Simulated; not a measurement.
# LaTl, PBE: a self-consistent calculation at fixed positions

Program: an electronic-structure code (development build), plane waves with its own PAW datasets. The cell is a known structure type with other elements put in, then strained and with its atoms displaced. It was generated, and needn't be a real material.

## Input

Lengths are in Å, energies in eV and positions fractional. Keys for the starting density, mixing and convergence are left out.

```yaml
crystal:
  lattice:
    - [4.113416, -0.02463, -0.005976]
    - [-0.02463, 4.124182, 0.00379]
    - [-0.005976, 0.00379, 4.106801]
  atoms:
    - { symbol: La, position: [0.981005, 0.059266, 0.958042] }
    - { symbol: Tl, position: [0.480811, 0.492072, 0.506108] }
kpoints:
  mp_grid: { grid: [5, 5, 5], shift: [0.0, 0.5, 0.5] }
magnetization:
  spin_polarized: false
scf:
  occupations: { method: fermi_dirac }
  lower_state_search: "off"
hamiltonian:
  pseudopotentials: { kind: paw }
  xc: pbe
basis:
  ecutwfc: 420
```

## Result

- Free energy: -17694.9846 eV per cell, -8847.4923 eV per atom (its zero depends on the PAW datasets)
- Energy extrapolated to zero smearing: -17694.9577 eV per cell
- Valence electrons: 24
- k-points at the start of the run: 63
- Spin: not polarised

Electrons near each atom are the smooth valence density's integral over a sphere (radii in Å: La 1.40, Tl 1.40). The spheres may overlap, only waves up to 11 Å⁻¹ are summed, and the values aren't ionic charges.

| Atom | Electrons |
|---|---|
| La 1 | 8.15 |
| Tl 2 | 11.32 |

Long-wave Fourier components of the smooth valence density, as its integral over the cell times exp(-iG·r), in electrons:

| h k l | d, Å | Re | Im |
|---|---|---|---|
| 0 1 0 | 4.124 | -3.48 | -2.69 |
| 1 0 0 | 4.113 | -3.03 | -0.38 |
| 0 0 1 | 4.107 | -3.27 | 1.95 |
| 1 -1 0 | 2.930 | 10.0 | 2.25 |
| 0 1 1 | 2.913 | 10.4 | -0.33 |
| 1 0 -1 | 2.910 | 10.2 | 0.52 |
| 0 1 -1 | 2.907 | 9.61 | -1.62 |
| 1 0 1 | 2.902 | 10.0 | 1.93 |
| 1 1 0 | 2.895 | 10.1 | 0.20 |
| 1 -1 -1 | 2.389 | -2.55 | 0.02 |
| 1 -1 1 | 2.381 | -3.18 | 1.58 |
| 1 1 -1 | 2.367 | -2.70 | -2.27 |
| 1 1 1 | 2.365 | -2.45 | -0.63 |
| 0 2 0 | 2.062 | 5.18 | -0.72 |

This state isn't known to be the ground state.
